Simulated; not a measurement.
# Ag2Ga2Ca, r2SCAN: a self-consistent calculation at fixed positions

Program: an electronic-structure code (development build), plane waves with its own PAW datasets. The cell is a known structure type with other elements put in, at an estimated volume, with no exact symmetry. It was generated, and needn't be a real material.

## Input

Lengths are in Å, energies in eV and positions fractional. Keys for the starting density, mixing and convergence are left out.

```yaml
crystal:
  lattice:
    - [0.05283307, 4.4337394, -0.01284072]
    - [4.31763381, 0.05283307, 0.10356207]
    - [2.05452517, 2.25949388, -5.3220645]
  atoms:
    - { symbol: Ag, position: [0.736457, 0.23043, 0.517757] }
    - { symbol: Ag, position: [0.281932, 0.783507, 0.48738] }
    - { symbol: Ga, position: [0.370575, 0.358984, 0.199638] }
    - { symbol: Ga, position: [0.618882, 0.601499, 0.78247] }
    - { symbol: Ca, position: [0.996133, 0.991698, 0.002615] }
kpoints:
  mp_grid: { grid: [5, 5, 4], shift: [0.0, 0.0, 0.0] }
magnetization:
  spin_polarized: false
scf:
  occupations: { method: fermi_dirac }
  lower_state_search: "off"
hamiltonian:
  pseudopotentials: { kind: paw }
  xc: r2scan
basis:
  ecutwfc: 500
```

## Result

- Free energy: -24611.3289 eV per cell, -4922.2658 eV per atom (its zero depends on the PAW datasets)
- Energy extrapolated to zero smearing: -24611.2924 eV per cell
- Valence electrons: 74
- k-points at the start of the run: 51
- Spin: not polarised

Electrons near each atom are the smooth valence density's integral over a sphere (radii in Å: Ag 1.40, Ga 1.40, Ca 1.40). The spheres may overlap, only waves up to 11 Å⁻¹ are summed, and the values aren't ionic charges.

| Atom | Electrons |
|---|---|
| Ag 1 | 18.14 |
| Ag 2 | 18.14 |
| Ga 3 | 12.21 |
| Ga 4 | 12.23 |
| Ca 5 | 8.37 |

Long-wave Fourier components of the smooth valence density, as its integral over the cell times exp(-iG·r), in electrons:

| h k l | d, Å | Re | Im |
|---|---|---|---|
| 0 0 1 | 5.363 | -19.1 | 0.73 |
| 1 0 1 | 4.106 | -9.73 | -1.67 |
| 1 0 0 | 4.087 | -12.3 | -0.07 |
| 0 1 0 | 4.070 | -3.17 | -1.74 |
| 0 1 1 | 3.936 | -12.7 | -2.81 |
| 1 1 1 | 3.130 | -1.86 | 7.20 |
| 1 -1 0 | 3.054 | -1.71 | -1.47 |
| 0 1 -1 | 2.820 | 7.36 | 1.13 |
| 1 0 2 | 2.792 | 10.9 | 0.53 |
| 1 0 -1 | 2.774 | 19.4 | -0.21 |
| 1 1 0 | 2.739 | 27.9 | -1.83 |
| 1 -1 1 | 2.700 | 32.8 | -1.07 |
| 0 1 2 | 2.689 | 9.11 | 1.29 |
| 0 0 2 | 2.681 | 13.1 | -2.55 |

This state isn't known to be the ground state.
